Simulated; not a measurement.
# LuAl8Zn4, r2SCAN: a self-consistent calculation at fixed positions

Program: an electronic-structure code (development build), plane waves with its own PAW datasets. The cell is a known structure type with other elements put in, at an estimated volume. It was generated, and needn't be a real material.

## Input

Lengths are in Å, energies in eV and positions fractional. Keys for the starting density, mixing and convergence are left out.

```yaml
crystal:
  lattice:
    - [0.0, 0.0, 5.240069]
    - [4.5323, -4.5323, 2.620035]
    - [4.5323, 4.5323, -2.620035]
  atoms:
    - { symbol: Lu, position: [0.0, 0.0, 0.0] }
    - { symbol: Al, position: [0.5, 0.7807, 0.7807] }
    - { symbol: Al, position: [0.2807, 0.2193, 0.7807] }
    - { symbol: Al, position: [0.5, 0.2193, 0.2193] }
    - { symbol: Al, position: [0.7193, 0.7807, 0.2193] }
    - { symbol: Al, position: [0.0, 0.34049, 0.34049] }
    - { symbol: Al, position: [0.34049, 0.65951, 0.34049] }
    - { symbol: Al, position: [0.0, 0.65951, 0.65951] }
    - { symbol: Al, position: [0.65951, 0.34049, 0.65951] }
    - { symbol: Zn, position: [0.5, 0.0, 0.5] }
    - { symbol: Zn, position: [0.5, 0.5, 0.0] }
    - { symbol: Zn, position: [0.0, 0.0, 0.5] }
    - { symbol: Zn, position: [0.0, 0.5, 0.0] }
kpoints:
  mp_grid: { grid: [4, 3, 3], shift: [0.5, 0.0, 0.0] }
magnetization:
  spin_polarized: false
scf:
  occupations: { method: fermi_dirac }
  lower_state_search: "off"
hamiltonian:
  pseudopotentials: { kind: paw }
  xc: r2scan
basis:
  ecutwfc: 500
```

## Result

- Free energy: -32370.4729 eV per cell, -2490.0364 eV per atom (its zero depends on the PAW datasets)
- Energy extrapolated to zero smearing: -32370.3946 eV per cell
- Valence electrons: 97
- k-points at the start of the run: 12
- Spin: not polarised

Electrons near each atom are the smooth valence density's integral over a sphere (radii in Å: Lu 1.40, Al 1.40, Zn 1.40). The spheres may overlap, only waves up to 11 Å⁻¹ are summed, and the values aren't ionic charges.

| Atom | Electrons |
|---|---|
| Lu 1 | 22.76 |
| Al 2 | 2.20 |
| Al 3 | 2.19 |
| Al 4 | 2.20 |
| Al 5 | 2.19 |
| Al 6 | 2.01 |
| Al 7 | 2.01 |
| Al 8 | 2.01 |
| Al 9 | 2.01 |
| Zn 10 | 11.57 |
| Zn 11 | 11.57 |
| Zn 12 | 11.55 |
| Zn 13 | 11.55 |

Long-wave Fourier components of the smooth valence density, as its integral over the cell times exp(-iG·r), in electrons:

| h k l | d, Å | Re | Im |
|---|---|---|---|
| 0 0 1 | 6.410 | 19.6 | 0.00 |
| 0 1 0 | 6.410 | 19.6 | 0.00 |
| 1 1 -1 | 4.537 | 18.5 | 0.00 |
| 1 0 0 | 4.537 | 18.5 | 0.00 |
| 1 0 -1 | 4.537 | 18.5 | 0.00 |
| 1 1 0 | 4.537 | 18.5 | 0.00 |
| 0 1 -1 | 4.532 | -17.7 | 0.00 |
| 0 1 1 | 4.532 | -17.8 | 0.00 |
| 1 1 -2 | 3.206 | 17.5 | 0.00 |
| 1 2 -1 | 3.206 | 17.5 | 0.00 |
| 1 0 1 | 3.206 | 17.5 | 0.00 |
| 1 -1 0 | 3.206 | 17.5 | 0.00 |
| 1 0 -2 | 3.206 | 17.5 | 0.00 |
| 1 1 1 | 3.206 | 17.5 | 0.00 |

This state isn't known to be the ground state.
